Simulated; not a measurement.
# Li8Eu4, PBE: a self-consistent calculation at fixed positions

Program: an electronic-structure code (development build), plane waves with its own PAW datasets. The cell is a known structure type with other elements put in, at an estimated volume. It was generated, and needn't be a real material.

## Input

Lengths are in Å, energies in eV and positions fractional. Keys for the starting density, mixing and convergence are left out.

```yaml
crystal:
  lattice:
    - [4.64566905, 9.2913381, 4.64566905]
    - [4.64566905, 0.0, 4.64566905]
    - [-4.64566905, 0.0, 4.64566905]
  atoms:
    - { symbol: Li, position: [0.125, 0.625, 0.5] }
    - { symbol: Li, position: [0.625, 0.625, 0.0] }
    - { symbol: Li, position: [0.375, 0.625, 0.75] }
    - { symbol: Li, position: [0.875, 0.625, 0.25] }
    - { symbol: Li, position: [0.375, 0.625, 0.25] }
    - { symbol: Li, position: [0.875, 0.625, 0.75] }
    - { symbol: Li, position: [0.125, 0.125, 0.5] }
    - { symbol: Li, position: [0.625, 0.125, 0.0] }
    - { symbol: Eu, position: [0.0, 0.0, 0.0] }
    - { symbol: Eu, position: [0.5, 0.0, 0.5] }
    - { symbol: Eu, position: [0.25, 0.25, 0.0] }
    - { symbol: Eu, position: [0.75, 0.25, 0.5] }
kpoints:
  mp_grid: { grid: [2, 4, 3], shift: [0.5, 0.0, 0.0] }
magnetization:
  spin_polarized: true
scf:
  occupations: { method: fermi_dirac }
hamiltonian:
  pseudopotentials: { kind: paw }
  xc: pbe
basis:
  ecutwfc: 420
```

## Result

- Free energy: -36703.0786 eV per cell, -3058.5899 eV per atom (its zero depends on the PAW datasets)
- Energy extrapolated to zero smearing: -36702.8890 eV per cell
- Valence electrons: 92
- k-points at the start of the run: 8
- Spin: collinear
- Total spin moment of the cell: about 31.1 μB

Electrons near each atom are the smooth valence density's integral over a sphere (radii in Å: Li 1.40, Eu 1.40). The spheres may overlap, only waves up to 11 Å⁻¹ are summed, and the values aren't ionic charges. The spin moments are the program's own, from other spheres that don't overlap.

| Atom | Electrons | Spin moment, μB |
|---|---|---|
| Li 1 | 2.41 | 0.06 |
| Li 2 | 2.41 | 0.06 |
| Li 3 | 2.41 | 0.07 |
| Li 4 | 2.41 | 0.07 |
| Li 5 | 2.41 | 0.07 |
| Li 6 | 2.41 | 0.07 |
| Li 7 | 2.41 | 0.06 |
| Li 8 | 2.41 | 0.06 |
| Eu 9 | 14.73 | 7.14 |
| Eu 10 | 14.73 | 7.14 |
| Eu 11 | 14.73 | 7.14 |
| Eu 12 | 14.73 | 7.14 |

Long-wave Fourier components of the smooth valence density, as the integral over the cell of the density times exp(-iG·r), in electrons:

| h k l | d, Å | Re | Im |
|---|---|---|---|
| 0 1 0 | 5.364 | 20.5 | -20.5 |
| 1 0 1 | 5.364 | 20.5 | -20.5 |
| 1 0 -1 | 5.364 | 20.5 | -20.5 |
| 2 1 0 | 5.364 | 20.5 | 20.5 |
| 0 0 2 | 3.285 | 41.8 | 0.00 |
| 1 -1 1 | 3.285 | 41.8 | 0.00 |
| 1 -1 -1 | 3.285 | 41.8 | 0.00 |
| 2 2 0 | 3.285 | 41.8 | 0.00 |
| 3 1 1 | 3.285 | 41.8 | 0.00 |
| 3 1 -1 | 3.285 | 41.8 | 0.00 |
| 0 1 2 | 2.801 | 23.3 | -23.3 |
| 0 1 -2 | 2.801 | 23.3 | -23.3 |
| 1 2 1 | 2.801 | 23.3 | 23.3 |
| 1 2 -1 | 2.801 | 23.3 | 23.3 |

This state isn't known to be the ground state.
